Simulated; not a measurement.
# F6I2In4, PBEsol: a self-consistent calculation at fixed positions

Program: an electronic-structure code (development build), plane waves with its own PAW datasets. The cell is a known structure type with other elements put in, then strained and with its atoms displaced. It was generated, and needn't be a real material.

## Input

Lengths are in Å, energies in eV and positions fractional. Keys for the starting density, mixing and convergence are left out.

```yaml
crystal:
  lattice:
    - [0.127745, 4.302154, 0.057885]
    - [6.730383, -1.953775, 0.112411]
    - [-0.195563, -0.123688, -9.133504]
  atoms:
    - { symbol: F, position: [0.210601, 0.436961, 0.457775] }
    - { symbol: F, position: [0.790695, 0.587483, 0.963037] }
    - { symbol: F, position: [0.200638, 0.431603, 0.044822] }
    - { symbol: F, position: [0.788784, 0.610849, 0.5456] }
    - { symbol: I, position: [0.012307, 0.045279, 0.753967] }
    - { symbol: I, position: [0.990925, 0.98528, 0.250323] }
    - { symbol: F, position: [0.279524, 0.578047, 0.747238] }
    - { symbol: F, position: [0.682866, 0.413521, 0.240923] }
    - { symbol: In, position: [0.342781, 0.70792, 0.572121] }
    - { symbol: In, position: [0.649328, 0.28398, 0.063445] }
    - { symbol: In, position: [0.369417, 0.726409, 0.931913] }
    - { symbol: In, position: [0.627791, 0.272994, 0.446398] }
kpoints:
  mp_grid: { grid: [4, 3, 2], shift: [0.5, 0.5, 0.0] }
magnetization:
  spin_polarized: false
scf:
  occupations: { method: methfessel_paxton, width: 0.1128 }
  lower_state_search: "off"
hamiltonian:
  pseudopotentials: { kind: paw }
  xc: pbesol
basis:
  ecutwfc: 420
```

## Result

- Free energy: -41769.0048 eV per cell, -3480.7504 eV per atom (its zero depends on the PAW datasets)
- Energy extrapolated to zero smearing: -41769.0070 eV per cell
- Valence electrons: 128
- k-points at the start of the run: 12
- Spin: not polarised

Electrons near each atom are the smooth valence density's integral over a sphere (radii in Å: F 0.96, I 1.40, In 1.40). The spheres may overlap, only waves up to 11 Å⁻¹ are summed, and the values aren't ionic charges.

| Atom | Electrons |
|---|---|
| F 1 | 6.69 |
| F 2 | 6.65 |
| F 3 | 6.65 |
| F 4 | 6.67 |
| I 5 | 14.99 |
| I 6 | 15.02 |
| F 7 | 6.83 |
| F 8 | 6.80 |
| In 9 | 11.67 |
| In 10 | 11.63 |
| In 11 | 11.45 |
| In 12 | 11.28 |

Long-wave Fourier components of the smooth valence density, as its integral over the cell times exp(-iG·r), in electrons:

| h k l | d, Å | Re | Im |
|---|---|---|---|
| 0 0 1 | 9.125 | 0.58 | 1.38 |
| 0 1 0 | 6.781 | -13.8 | -0.93 |
| 0 1 -1 | 5.553 | 20.8 | 0.15 |
| 0 1 1 | 5.339 | -20.6 | -1.03 |
| 0 0 2 | 4.563 | 9.76 | -2.20 |
| 1 0 0 | 4.165 | 4.50 | -0.92 |
| 1 -1 0 | 4.029 | 4.53 | 2.53 |
| 0 1 -2 | 3.860 | -35.5 | -0.59 |
| 1 0 -1 | 3.843 | -17.3 | 1.26 |
| 1 0 1 | 3.737 | 17.9 | 2.43 |
| 0 1 2 | 3.716 | -35.1 | 5.55 |
| 1 -1 -1 | 3.701 | 18.0 | 1.50 |
| 1 -1 1 | 3.670 | -19.5 | -1.32 |
| 0 2 0 | 3.390 | 7.44 | -6.79 |

This state isn't known to be the ground state.
